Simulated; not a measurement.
# Zn8Cl4N4, r2SCAN: a self-consistent calculation at fixed positions

Program: an electronic-structure code (development build), plane waves with its own PAW datasets. The cell is strained, with displaced atoms. It was generated, and needn't be a real material.

## Input

Lengths are in Å, energies in eV and positions fractional. Keys for the starting density, mixing and convergence are left out.

```yaml
crystal:
  lattice:
    - [6.11786, 0.067044, 0.030799]
    - [0.080777, 7.37322, 0.015739]
    - [0.02981, 0.012644, 5.931144]
  atoms:
    - { symbol: Zn, position: [0.377528, 0.319727, 0.673571] }
    - { symbol: Zn, position: [0.619575, 0.667849, 0.190327] }
    - { symbol: Zn, position: [0.12776, 0.818096, 0.191145] }
    - { symbol: Zn, position: [0.8988, 0.152245, 0.658202] }
    - { symbol: Zn, position: [0.036406, 0.462363, 0.30032] }
    - { symbol: Zn, position: [0.967212, 0.581118, 0.830844] }
    - { symbol: Zn, position: [0.499781, 0.96486, 0.812973] }
    - { symbol: Zn, position: [0.510685, 0.035324, 0.330713] }
    - { symbol: Cl, position: [0.58261, 0.625288, 0.640962] }
    - { symbol: Cl, position: [0.409443, 0.382292, 0.134966] }
    - { symbol: Cl, position: [0.923578, 0.111007, 0.137978] }
    - { symbol: Cl, position: [0.100186, 0.883991, 0.644748] }
    - { symbol: "N", position: [0.079817, 0.365268, 0.634047] }
    - { symbol: "N", position: [0.95576, 0.615942, 0.104219] }
    - { symbol: "N", position: [0.438935, 0.858536, 0.121087] }
    - { symbol: "N", position: [0.566134, 0.124852, 0.633616] }
kpoints:
  mp_grid: { grid: [3, 3, 3], shift: [0.5, 0.0, 0.5] }
magnetization:
  spin_polarized: false
scf:
  occupations: { method: fermi_dirac, width: 0.1283 }
  lower_state_search: "off"
hamiltonian:
  pseudopotentials: { kind: paw }
  xc: r2scan
basis:
  ecutwfc: 500
```

## Result

- Free energy: -32485.9316 eV per cell, -2030.3707 eV per atom (its zero depends on the PAW datasets)
- Energy extrapolated to zero smearing: -32485.9316 eV per cell
- Valence electrons: 144
- k-points at the start of the run: 14
- Spin: not polarised

Electrons near each atom are the smooth valence density's integral over a sphere (radii in Å: Zn 1.40, Cl 1.28, N 1.02). The spheres may overlap, only waves up to 11 Å⁻¹ are summed, and the values aren't ionic charges.

| Atom | Electrons |
|---|---|
| Zn 1 | 11.83 |
| Zn 2 | 11.55 |
| Zn 3 | 11.54 |
| Zn 4 | 11.46 |
| Zn 5 | 11.92 |
| Zn 6 | 12.06 |
| Zn 7 | 12.11 |
| Zn 8 | 11.59 |
| Cl 9 | 6.22 |
| Cl 10 | 6.25 |
| Cl 11 | 6.22 |
| Cl 12 | 6.27 |
| N 13 | 4.87 |
| N 14 | 5.29 |
| N 15 | 5.00 |
| N 16 | 5.18 |

Long-wave Fourier components of the smooth valence density, as its integral over the cell times exp(-iG·r), in electrons:

| h k l | d, Å | Re | Im |
|---|---|---|---|
| 0 1 0 | 7.372 | 2.02 | 3.65 |
| 1 0 0 | 6.117 | -0.02 | -2.86 |
| 0 0 1 | 5.931 | -0.91 | -0.58 |
| 1 1 0 | 4.759 | -23.6 | 3.21 |
| 1 -1 0 | 4.657 | -19.1 | 0.12 |
| 0 1 1 | 4.630 | 14.7 | 24.4 |
| 0 1 -1 | 4.612 | -23.6 | 16.1 |
| 1 0 1 | 4.279 | -0.09 | 0.34 |
| 1 0 -1 | 4.237 | 4.76 | 1.92 |
| 1 1 1 | 3.731 | -8.67 | -5.24 |
| 1 1 -1 | 3.693 | 5.25 | -1.99 |
| 0 2 0 | 3.686 | 10.7 | -6.32 |
| 1 -1 1 | 3.672 | -3.83 | -3.65 |
| 1 -1 -1 | 3.654 | -0.51 | -10.8 |

This state isn't known to be the ground state.
